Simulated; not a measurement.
# Yb4Ag8, PBE: a self-consistent calculation at fixed positions

Program: an electronic-structure code (development build), plane waves with its own PAW datasets. The cell matches entry 1509727 of the Crystallography Open Database, at 0.967 times its volume per atom.

## Input

Lengths are in Å, energies in eV and positions fractional. Keys for the starting density, mixing and convergence are left out.

```yaml
crystal:
  lattice:
    - [-2.30524932, 3.56490517, 4.0459276]
    - [4.61049864, -7.12981035, 8.09185521]
    - [2.30524932, 3.56490517, -4.0459276]
  atoms:
    - { symbol: Yb, position: [0.79, 0.27, 0.25] }
    - { symbol: Yb, position: [0.79, 0.77, 0.25] }
    - { symbol: Yb, position: [0.21, 0.23, 0.75] }
    - { symbol: Yb, position: [0.21, 0.73, 0.75] }
    - { symbol: Ag, position: [0.23, 0.085, 0.06] }
    - { symbol: Ag, position: [0.23, 0.585, 0.06] }
    - { symbol: Ag, position: [0.61, 0.085, 0.44] }
    - { symbol: Ag, position: [0.61, 0.585, 0.44] }
    - { symbol: Ag, position: [0.77, 0.415, 0.94] }
    - { symbol: Ag, position: [0.77, 0.915, 0.94] }
    - { symbol: Ag, position: [0.39, 0.415, 0.56] }
    - { symbol: Ag, position: [0.39, 0.915, 0.56] }
kpoints:
  mp_grid: { grid: [4, 3, 5], shift: [0.0, 0.0, 0.5] }
magnetization:
  spin_polarized: false
scf:
  occupations: { method: fermi_dirac, width: 0.0261 }
hamiltonian:
  pseudopotentials: { kind: paw }
  xc: pbe
basis:
  ecutwfc: 420
```

## Result

- Free energy: -115907.5269 eV per cell, -9658.9606 eV per atom (its zero depends on the PAW datasets)
- Energy extrapolated to zero smearing: -115907.5182 eV per cell
- Valence electrons: 248
- k-points at the start of the run: 31
- Spin: not polarised

Electrons near each atom are the smooth valence density's integral over a sphere (radii in Å: Yb 1.40, Ag 1.40). The spheres may overlap, only waves up to 11 Å⁻¹ are summed, and the values aren't ionic charges.

| Atom | Electrons |
|---|---|
| Yb 1 | 21.98 |
| Yb 2 | 21.98 |
| Yb 3 | 21.98 |
| Yb 4 | 21.98 |
| Ag 5 | 18.19 |
| Ag 6 | 18.19 |
| Ag 7 | 18.19 |
| Ag 8 | 18.19 |
| Ag 9 | 18.19 |
| Ag 10 | 18.19 |
| Ag 11 | 18.19 |
| Ag 12 | 18.19 |

Long-wave Fourier components of the smooth valence density, as its integral over the cell times exp(-iG·r), in electrons:

| h k l | d, Å | Re | Im |
|---|---|---|---|
| 0 2 -1 | 5.349 | 22.0 | 0.00 |
| 1 0 0 | 5.349 | -22.0 | 0.00 |
| 1 2 -1 | 4.046 | 2.23 | 0.00 |
| 0 2 0 | 4.006 | -15.6 | 0.00 |
| 1 0 -1 | 4.006 | -15.6 | 0.00 |
| 1 -2 1 | 3.565 | 10.4 | 0.00 |
| 0 4 -1 | 2.797 | 59.9 | 0.00 |
| 1 2 0 | 2.797 | -59.9 | 0.00 |
| 1 2 -2 | 2.797 | 59.9 | 0.00 |
| 2 0 -1 | 2.797 | -59.9 | 0.00 |
| 0 4 -2 | 2.675 | -89.6 | 0.00 |
| 2 0 0 | 2.675 | -89.6 | 0.00 |
| 1 0 1 | 2.663 | 91.3 | 0.00 |
| 1 -4 1 | 2.663 | 91.3 | 0.00 |

This state isn't known to be the ground state.
